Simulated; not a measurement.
# Pd2LiSn, r2SCAN: a self-consistent calculation at fixed positions

Program: an electronic-structure code (development build), plane waves with its own PAW datasets. The cell is a known structure type with other elements put in, at an estimated volume. It was generated, and needn't be a real material.

## Input

Lengths are in Å, energies in eV and positions fractional. Keys for the starting density, mixing and convergence are left out.

```yaml
crystal:
  lattice:
    - [0.0, 3.06533461, 3.06533461]
    - [3.06533461, 0.0, 3.06533461]
    - [3.06533461, 3.06533461, 0.0]
  atoms:
    - { symbol: Pd, position: [0.25, 0.25, 0.25], spin: 1.0 }
    - { symbol: Pd, position: [0.75, 0.75, 0.75], spin: 1.0 }
    - { symbol: Li, position: [0.5, 0.5, 0.5] }
    - { symbol: Sn, position: [0.0, 0.0, 0.0] }
kpoints:
  mp_grid: { grid: [5, 5, 5], shift: [0.0, 0.0, 0.0] }
magnetization:
  spin_polarized: true
scf:
  occupations: { method: tetrahedron }
hamiltonian:
  pseudopotentials: { kind: paw }
  xc: r2scan
basis:
  ecutwfc: 500
```

## Result

- Free energy: -20217.6812 eV per cell, -5054.4203 eV per atom (its zero depends on the PAW datasets)
- Valence electrons: 53
- k-points at the start of the run: 10
- Spin: collinear, with every site's spin moment under 0.01 μB

Electrons near each atom are the smooth valence density's integral over a sphere (radii in Å: Pd 1.40, Li 1.40, Sn 1.40). The spheres may overlap, only waves up to 11 Å⁻¹ are summed, and the values aren't ionic charges.

| Atom | Electrons |
|---|---|
| Pd 1 | 17.53 |
| Pd 2 | 17.53 |
| Li 3 | 3.13 |
| Sn 4 | 12.56 |

Long-wave Fourier components of the smooth valence density, as its integral over the cell times exp(-iG·r), in electrons:

| h k l | d, Å | Re | Im |
|---|---|---|---|
| 0 0 1 | 3.539 | 7.19 | 0.00 |
| 0 1 0 | 3.539 | 7.19 | 0.00 |
| 1 0 0 | 3.539 | 7.19 | 0.00 |
| 1 1 1 | 3.539 | 7.19 | 0.00 |
| 0 1 1 | 3.065 | -13.6 | 0.00 |
| 1 0 1 | 3.065 | -13.6 | 0.00 |
| 1 1 0 | 3.065 | -13.6 | 0.00 |
| 0 1 -1 | 2.167 | 23.9 | 0.00 |
| 1 0 -1 | 2.167 | 23.9 | 0.00 |
| 1 1 2 | 2.167 | 23.9 | 0.00 |
| 1 2 1 | 2.167 | 23.9 | 0.00 |
| 1 -1 0 | 2.167 | 23.9 | 0.00 |
| 2 1 1 | 2.167 | 23.9 | 0.00 |
| 0 1 2 | 1.849 | 3.24 | 0.00 |

This state isn't known to be the ground state.
